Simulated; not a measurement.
# LaCu5, r2SCAN: a self-consistent calculation at fixed positions

Program: an electronic-structure code (development build), plane waves with its own PAW datasets. The cell is a known structure type with other elements put in, at an estimated volume. It was generated, and needn't be a real material.

## Input

Lengths are in Å, energies in eV and positions fractional. Keys for the starting density, mixing and convergence are left out.

```yaml
crystal:
  lattice:
    - [0.0, 3.478761, 3.478761]
    - [3.478761, 0.0, 3.478761]
    - [3.478761, 3.478761, 0.0]
  atoms:
    - { symbol: La, position: [0.0, 0.0, 0.0] }
    - { symbol: Cu, position: [0.625, 0.625, 0.625] }
    - { symbol: Cu, position: [0.125, 0.625, 0.625] }
    - { symbol: Cu, position: [0.625, 0.625, 0.125] }
    - { symbol: Cu, position: [0.625, 0.125, 0.625] }
    - { symbol: Cu, position: [0.25, 0.25, 0.25] }
kpoints:
  mp_grid: { grid: [5, 5, 5], shift: [0.0, 0.0, 0.0] }
magnetization:
  spin_polarized: false
scf:
  occupations: { method: fermi_dirac }
  lower_state_search: "off"
hamiltonian:
  pseudopotentials: { kind: paw }
  xc: r2scan
basis:
  ecutwfc: 500
```

## Result

- Free energy: -39421.1713 eV per cell, -6570.1952 eV per atom (its zero depends on the PAW datasets)
- Energy extrapolated to zero smearing: -39421.1206 eV per cell
- Valence electrons: 106
- k-points at the start of the run: 10
- Spin: not polarised

Electrons near each atom are the smooth valence density's integral over a sphere (radii in Å: La 1.40, Cu 1.40). The spheres may overlap, only waves up to 11 Å⁻¹ are summed, and the values aren't ionic charges.

| Atom | Electrons |
|---|---|
| La 1 | 8.26 |
| Cu 2 | 18.95 |
| Cu 3 | 18.95 |
| Cu 4 | 18.95 |
| Cu 5 | 18.95 |
| Cu 6 | 18.33 |

Long-wave Fourier components of the smooth valence density, as the integral over the cell of the density times exp(-iG·r), in electrons:

| h k l | d, Å | Re | Im |
|---|---|---|---|
| 0 0 1 | 4.017 | -16.9 | 6.72 |
| 0 1 0 | 4.017 | -16.9 | 6.72 |
| 1 0 0 | 4.017 | -16.9 | 6.72 |
| 1 1 1 | 4.017 | -16.9 | -6.72 |
| 0 1 1 | 3.479 | -10.5 | 0.00 |
| 1 0 1 | 3.479 | -10.5 | 0.00 |
| 1 1 0 | 3.479 | -10.5 | 0.00 |
| 0 1 -1 | 2.460 | 15.8 | 0.00 |
| 1 0 -1 | 2.460 | 15.8 | 0.00 |
| 1 1 2 | 2.460 | 15.8 | 0.00 |
| 1 2 1 | 2.460 | 15.8 | 0.00 |
| 1 -1 0 | 2.460 | 15.8 | 0.00 |
| 2 1 1 | 2.460 | 15.8 | 0.00 |
| 0 1 2 | 2.098 | 18.3 | 28.4 |

This state isn't known to be the ground state.
